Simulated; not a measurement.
# CuS4Mn, r2SCAN +U: a self-consistent calculation at fixed positions

Program: an electronic-structure code (development build), plane waves with its own PAW datasets. The cell is a known structure type with other elements put in, at an estimated volume. It was generated, and needn't be a real material.

## Input

Lengths are in Å, energies in eV and positions fractional. Keys for the starting density, mixing and convergence are left out.

```yaml
crystal:
  lattice:
    - [0.0, 0.0, 4.08662009]
    - [5.41736728, -5.41736728, 2.04331055]
    - [5.41736728, 5.41736728, -2.04331055]
  atoms:
    - { symbol: Cu, position: [0.0, 0.0, 0.0], spin: 1.0 }
    - { symbol: S, position: [0.424, 0.014, 0.282] }
    - { symbol: S, position: [0.562, 0.282, 0.986] }
    - { symbol: S, position: [0.156, 0.986, 0.718] }
    - { symbol: S, position: [0.858, 0.718, 0.014] }
    - { symbol: Mn, position: [0.75, 0.5, 0.5], spin: 4.5 }
kpoints:
  mp_grid: { grid: [5, 3, 3], shift: [0.0, 0.0, 0.0] }
magnetization:
  spin_polarized: true
scf:
  occupations: { method: methfessel_paxton, width: 0.0363 }
hamiltonian:
  pseudopotentials: { kind: paw }
  xc: r2scan
  hubbard:
    projectors: all-electron-ortho-atomic
    sites:
      - { species: Cu, l: d, u: 2.98, j: 0.52 }
      - { species: Mn, l: d, u: 5.92, j: 0.88 }
basis:
  ecutwfc: 500
```

## Result

- Free energy: -14149.0384 eV per cell, -2358.1731 eV per atom (its zero depends on the PAW datasets)
- Energy extrapolated to zero smearing: -14149.0385 eV per cell
- Valence electrons: 58
- k-points at the start of the run: 23
- Spin: collinear
- Total spin moment of the cell: about 12.0 μB

Electrons near each atom are the smooth valence density's integral over a sphere (radii in Å: Cu 1.40, S 1.32, Mn 1.40). The spheres may overlap, only waves up to 11 Å⁻¹ are summed, and the values aren't ionic charges. The spin moments are the program's own, from other spheres that don't overlap.

| Atom | Electrons | Spin moment, μB |
|---|---|---|
| Cu 1 | 18.23 | 0.44 |
| S 2 | 4.85 | 1.02 |
| S 3 | 4.85 | 1.02 |
| S 4 | 4.85 | 1.02 |
| S 5 | 4.85 | 1.02 |
| Mn 6 | 13.35 | 5.57 |

Long-wave Fourier components of the smooth valence density, as its integral over the cell times exp(-iG·r), in electrons:

| h k l | d, Å | Re | Im |
|---|---|---|---|
| 0 0 1 | 7.661 | 12.9 | 0.00 |
| 0 1 0 | 7.661 | 12.9 | 0.00 |
| 0 1 1 | 5.417 | 26.2 | 0.00 |
| 0 1 -1 | 5.417 | 26.2 | 0.00 |
| 0 0 2 | 3.831 | 27.7 | 0.00 |
| 0 2 0 | 3.831 | 27.7 | 0.00 |
| 1 0 -1 | 3.824 | 13.7 | -10.9 |
| 1 1 0 | 3.824 | 13.7 | -10.9 |
| 1 1 -1 | 3.824 | 13.7 | 10.9 |
| 1 0 0 | 3.824 | 13.7 | 10.9 |
| 0 1 2 | 3.426 | -1.22 | 0.00 |
| 0 1 -2 | 3.426 | -3.71 | 0.00 |
| 0 2 1 | 3.426 | -3.71 | 0.00 |
| 0 2 -1 | 3.426 | -1.21 | 0.00 |

This state isn't known to be the ground state.
